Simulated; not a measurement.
# BeBa3As2Sr, r2SCANh: a self-consistent calculation at fixed positions

Program: an electronic-structure code (development build), plane waves with its own PAW datasets. The cell is a crystal's, with a point defect. It was generated, and needn't be a real material.

## Input

Lengths are in Å, energies in eV and positions fractional. Keys for the starting density, mixing and convergence are left out.

```yaml
crystal:
  lattice:
    - [2.921165, 5.26263, -0.059498]
    - [-2.922992, 5.263685, -0.114346]
    - [0.083643, -3.660717, 8.395861]
  atoms:
    - { symbol: Be, position: [0.019077, 0.007961, 0.00429] }
    - { symbol: Ba, position: [0.378045, 0.3713, 0.130288] }
    - { symbol: Ba, position: [0.616181, 0.624261, 0.870404] }
    - { symbol: As, position: [0.078186, 0.086454, 0.250657] }
    - { symbol: As, position: [0.910243, 0.932886, 0.767177] }
    - { symbol: Ba, position: [0.221413, 0.210988, 0.62707] }
    - { symbol: Sr, position: [0.789342, 0.802286, 0.382562] }
kpoints:
  mp_grid: { grid: [2, 2, 1], shift: [0, 0, 0] }
magnetization:
  spin_polarized: false
scf:
  occupations: { method: gaussian, width: 0.0244 }
hamiltonian:
  pseudopotentials: { kind: paw }
  xc: r2scanh
basis:
  ecutwfc: 500
```

## Result

The hybrid ran on the mesh above. Its free energy and density were then corrected to a 4×4×2 mesh, by adding the change that an r2SCAN run showed between the two meshes.

- Free energy: -31274.0637 eV per cell, -4467.7234 eV per atom (its zero depends on the PAW datasets)
- Valence electrons: 72
- k-points at the start of the run: 4
- Spin: not polarised

Electrons near each atom are the smooth valence density's integral over a sphere (radii in Å: Be 1.31, Ba 1.40, As 1.40, Sr 1.40). The spheres may overlap, only waves up to 11 Å⁻¹ are summed, and the values aren't ionic charges.

| Atom | Electrons |
|---|---|
| Be 1 | 2.22 |
| Ba 2 | 7.35 |
| Ba 3 | 7.36 |
| As 4 | 14.10 |
| As 5 | 14.16 |
| Ba 6 | 7.37 |
| Sr 7 | 7.96 |

Long-wave Fourier components of the smooth valence density, as its integral over the cell times exp(-iG·r), in electrons:

| h k l | d, Å | Re | Im |
|---|---|---|---|
| 0 0 1 | 8.333 | 2.30 | -0.02 |
| 1 1 -1 | 5.184 | 18.8 | -0.65 |
| 1 0 0 | 5.005 | 17.0 | 1.08 |
| 0 1 0 | 4.972 | 18.9 | -1.04 |
| 1 1 0 | 4.790 | 3.95 | 0.63 |
| 0 1 -1 | 4.785 | 3.57 | -0.25 |
| 1 0 -1 | 4.729 | 4.42 | 0.81 |
| 0 0 2 | 4.167 | -23.0 | 3.39 |
| 1 1 -2 | 4.095 | -14.8 | -0.82 |
| 1 0 1 | 3.955 | -14.1 | -1.19 |
| 0 1 1 | 3.891 | -13.6 | -0.17 |
| 0 1 -2 | 3.635 | -1.52 | -0.92 |
| 1 0 -2 | 3.573 | -1.09 | -2.61 |
| 1 1 1 | 3.563 | -1.51 | 0.80 |

This state isn't known to be the ground state.
